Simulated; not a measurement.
# Ca3NPMg4In4, r2SCAN: a self-consistent calculation at fixed positions

Program: an electronic-structure code (development build), plane waves with its own PAW datasets. The cell is a stack of two films. It was generated, and needn't be a real material.

## Input

Lengths are in Å, energies in eV and positions fractional. Keys for the starting density, mixing and convergence are left out.

```yaml
crystal:
  lattice:
    - [4.609529, -0.022865, 0.00906]
    - [-0.022865, 4.636679, -0.046227]
    - [0.027193, -0.13874, 13.700248]
  atoms:
    - { symbol: Ca, position: [0.571617, 0.285115, 0.085673] }
    - { symbol: Ca, position: [0.029977, 0.250388, 0.268456] }
    - { symbol: Ca, position: [0.535201, 0.742479, 0.265194] }
    - { symbol: "N", position: [0.541736, 0.292152, 0.265555] }
    - { symbol: P, position: [0.018526, 0.755756, 0.098049] }
    - { symbol: Mg, position: [0.68113, 0.595833, 0.450256] }
    - { symbol: Mg, position: [0.67428, 0.617756, 0.765631] }
    - { symbol: Mg, position: [0.148937, 0.107722, 0.453132] }
    - { symbol: Mg, position: [0.16338, 0.093037, 0.754505] }
    - { symbol: In, position: [0.67056, 0.135837, 0.61138] }
    - { symbol: In, position: [0.643328, 0.129035, 0.913335] }
    - { symbol: In, position: [0.190183, 0.635893, 0.606901] }
    - { symbol: In, position: [0.204341, 0.611982, 0.918763] }
kpoints:
  mp_grid: { grid: [4, 4, 2], shift: [0.0, 0.0, 0.5] }
magnetization:
  spin_polarized: false
scf:
  occupations: { method: gaussian, width: 0.0136 }
  lower_state_search: "off"
hamiltonian:
  pseudopotentials: { kind: paw }
  xc: r2scan
basis:
  ecutwfc: 500
```

## Result

- Free energy: -36763.5495 eV per cell, -2827.9653 eV per atom (its zero depends on the PAW datasets)
- Energy extrapolated to zero smearing: -36763.5489 eV per cell
- Valence electrons: 132
- k-points at the start of the run: 16
- Spin: not polarised

Electrons near each atom are the smooth valence density's integral over a sphere (radii in Å: Ca 1.40, N 1.02, P 1.39, Mg 1.40, In 1.40). The spheres may overlap, only waves up to 11 Å⁻¹ are summed, and the values aren't ionic charges.

| Atom | Electrons |
|---|---|
| Ca 1 | 8.60 |
| Ca 2 | 8.67 |
| Ca 3 | 8.76 |
| N 4 | 4.83 |
| P 5 | 4.35 |
| Mg 6 | 8.84 |
| Mg 7 | 8.86 |
| Mg 8 | 8.87 |
| Mg 9 | 8.86 |
| In 10 | 11.50 |
| In 11 | 11.59 |
| In 12 | 11.51 |
| In 13 | 11.46 |

Long-wave Fourier components of the smooth valence density, as its integral over the cell times exp(-iG·r), in electrons:

| h k l | d, Å | Re | Im |
|---|---|---|---|
| 0 0 1 | 13.698 | -5.46 | 10.5 |
| 0 0 2 | 6.849 | -3.30 | 3.12 |
| 0 1 0 | 4.636 | -3.35 | -8.49 |
| 1 0 0 | 4.609 | -10.2 | 3.17 |
| 0 0 3 | 4.566 | 0.48 | 16.2 |
| 0 1 -1 | 4.418 | 4.50 | -5.95 |
| 1 0 1 | 4.374 | -2.69 | 4.29 |
| 0 1 1 | 4.365 | -8.17 | 0.65 |
| 1 0 -1 | 4.364 | -10.1 | -2.32 |
| 0 1 -2 | 3.875 | 0.66 | 1.41 |
| 1 0 2 | 3.831 | 2.64 | -0.78 |
| 1 0 -2 | 3.817 | 0.40 | -2.03 |
| 0 1 2 | 3.804 | -3.22 | 0.20 |
| 0 0 4 | 3.425 | 5.18 | 4.99 |

This state isn't known to be the ground state.
